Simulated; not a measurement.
# CdTlS4CrLi, r2SCAN +U: a self-consistent calculation at fixed positions

Program: an electronic-structure code (development build), plane waves with its own PAW datasets. The cell is a stack of two films. It was generated, and needn't be a real material.

## Input

Lengths are in Å, energies in eV and positions fractional. Keys for the starting density, mixing and convergence are left out.

```yaml
crystal:
  lattice:
    - [7.46175, -0.144372, -0.034001]
    - [0.807485, 3.473454, 0.019192]
    - [-0.030107, 0.043694, 6.392368]
  atoms:
    - { symbol: Cd, position: [0.02162, 0.110611, 0.334411] }
    - { symbol: Tl, position: [0.628643, 0.326862, 0.10148] }
    - { symbol: S, position: [0.320813, 0.472396, 0.307764] }
    - { symbol: S, position: [0.78499, 0.707266, 0.382897] }
    - { symbol: Cr, position: [0.84752, 0.062295, 0.791983] }
    - { symbol: S, position: [0.072871, 0.434373, 0.766596] }
    - { symbol: S, position: [0.592093, 0.671426, 0.86892] }
    - { symbol: Li, position: [0.433405, 0.273894, 0.620757] }
kpoints:
  mp_grid: { grid: [3, 5, 3], shift: [0.0, 0.0, 0.5] }
magnetization:
  spin_polarized: true
scf:
  occupations: { method: fermi_dirac }
hamiltonian:
  pseudopotentials: { kind: paw }
  xc: r2scan
  hubbard:
    projectors: all-electron-ortho-atomic
    sites: [{ species: Cr, l: d, u_eff: 4.13 }]
basis:
  ecutwfc: 500
```

## Result

- Free energy: -26935.4626 eV per cell, -3366.9328 eV per atom (its zero depends on the PAW datasets)
- Energy extrapolated to zero smearing: -26935.4398 eV per cell
- Valence electrons: 74
- k-points at the start of the run: 23
- Spin: collinear
- Total spin moment of the cell: about 3.9 μB

Electrons near each atom are the smooth valence density's integral over a sphere (radii in Å: Cd 1.40, Tl 1.40, S 1.32, Cr 1.40, Li 1.40). The spheres may overlap, only waves up to 11 Å⁻¹ are summed, and the values aren't ionic charges. The spin moments are the program's own, from other spheres that don't overlap.

| Atom | Electrons | Spin moment, μB |
|---|---|---|
| Cd 1 | 18.64 | 0.00 |
| Tl 2 | 11.95 | 0.01 |
| S 3 | 5.28 | -0.03 |
| S 4 | 5.37 | 0.04 |
| Cr 5 | 13.09 | 3.51 |
| S 6 | 5.30 | -0.19 |
| S 7 | 6.13 | -0.02 |
| Li 8 | 2.75 | 0.00 |

Eigenvalues of the Hubbard occupation matrices (spin up; spin down):

- Cr 5 3d: 0.49 0.94 0.98 0.99 0.99; 0.03 0.04 0.05 0.06 0.16

Long-wave Fourier components of the smooth valence density, as its integral over the cell times exp(-iG·r), in electrons:

| h k l | d, Å | Re | Im |
|---|---|---|---|
| 1 0 0 | 7.300 | 14.6 | 15.9 |
| 0 0 1 | 6.392 | -0.45 | -7.64 |
| 1 0 -1 | 4.838 | -5.65 | 12.4 |
| 1 0 1 | 4.781 | -19.6 | 6.85 |
| 2 0 0 | 3.650 | 9.97 | -2.56 |
| 0 1 0 | 3.488 | 7.84 | -18.0 |
| 1 1 0 | 3.437 | 19.4 | -1.42 |
| 0 0 2 | 3.196 | -17.9 | 16.8 |
| 2 0 -1 | 3.186 | 4.67 | 1.03 |
| 2 0 1 | 3.154 | -15.4 | -13.9 |
| 0 1 1 | 3.079 | -10.9 | 0.22 |
| 0 1 -1 | 3.045 | 0.76 | -1.06 |
| 1 1 1 | 3.037 | -4.82 | -2.20 |
| 1 1 -1 | 3.018 | 13.8 | 10.0 |

This state isn't known to be the ground state.
